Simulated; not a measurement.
# Ca2In4P4, revPBE0: a self-consistent calculation at fixed positions

Program: an electronic-structure code (development build), plane waves with its own PAW datasets. The cell is strained, with displaced atoms. It was generated, and needn't be a real material.

## Input

Lengths are in Å, energies in eV and positions fractional. Keys for the starting density, mixing and convergence are left out.

```yaml
crystal:
  lattice:
    - [1.935771, 3.480015, 0.001337]
    - [-2.034434, 3.536978, 0.03512]
    - [-0.146219, 0.091103, 18.082907]
  atoms:
    - { symbol: Ca, position: [0.010558, 0.005765, 0.50316] }
    - { symbol: Ca, position: [0.011046, 0.994687, 0.002625] }
    - { symbol: In, position: [0.674394, 0.676501, 0.331047] }
    - { symbol: In, position: [0.335197, 0.331193, 0.827131] }
    - { symbol: In, position: [0.652045, 0.671362, 0.169551] }
    - { symbol: In, position: [0.336498, 0.333516, 0.673673] }
    - { symbol: P, position: [0.337921, 0.338606, 0.398173] }
    - { symbol: P, position: [0.65977, 0.672849, 0.895734] }
    - { symbol: P, position: [0.331981, 0.337511, 0.106485] }
    - { symbol: P, position: [0.663165, 0.654241, 0.603464] }
kpoints:
  mp_grid: { grid: [3, 3, 1], shift: [0, 0, 0] }
magnetization:
  spin_polarized: false
scf:
  occupations: { method: fermi_dirac }
hamiltonian:
  pseudopotentials: { kind: paw }
  xc: revpbe0
basis:
  ecutwfc: 420
```

## Result

The hybrid ran on the mesh above. Its free energy and density were then corrected to a 5×5×1 mesh, by adding the change that a revPBE run showed between the two meshes.

- Free energy: -29101.4132 eV per cell, -2910.1413 eV per atom (its zero depends on the PAW datasets)
- Valence electrons: 92
- k-points at the start of the run: 5
- Spin: not polarised

Electrons near each atom are the smooth valence density's integral over a sphere (radii in Å: Ca 1.40, In 1.40, P 1.39). The spheres may overlap, only waves up to 11 Å⁻¹ are summed, and the values aren't ionic charges.

| Atom | Electrons |
|---|---|
| Ca 1 | 8.39 |
| Ca 2 | 8.37 |
| In 3 | 11.45 |
| In 4 | 11.46 |
| In 5 | 11.48 |
| In 6 | 11.46 |
| P 7 | 4.58 |
| P 8 | 4.56 |
| P 9 | 4.62 |
| P 10 | 4.58 |

Long-wave Fourier components of the smooth valence density, as the integral over the cell of the density times exp(-iG·r), in electrons:

| h k l | d, Å | Re | Im |
|---|---|---|---|
| 0 0 1 | 18.080 | -0.09 | 0.32 |
| 0 0 2 | 9.040 | -3.55 | -0.58 |
| 0 0 3 | 6.027 | -0.39 | -1.52 |
| 0 0 4 | 4.520 | -12.4 | -0.65 |
| 0 0 5 | 3.616 | 0.04 | 1.48 |
| 1 1 0 | 3.507 | -9.43 | -0.56 |
| 0 1 0 | 3.497 | -9.04 | 0.31 |
| 1 1 1 | 3.450 | -20.0 | 0.46 |
| 0 1 1 | 3.446 | 21.2 | -0.12 |
| 1 1 -1 | 3.437 | 20.7 | -0.26 |
| 0 1 -1 | 3.421 | -20.9 | 0.98 |
| 1 0 0 | 3.413 | -10.0 | -1.00 |
| 1 0 -1 | 3.360 | -20.6 | -0.34 |
| 1 0 1 | 3.348 | 19.7 | -0.49 |

This state isn't known to be the ground state.
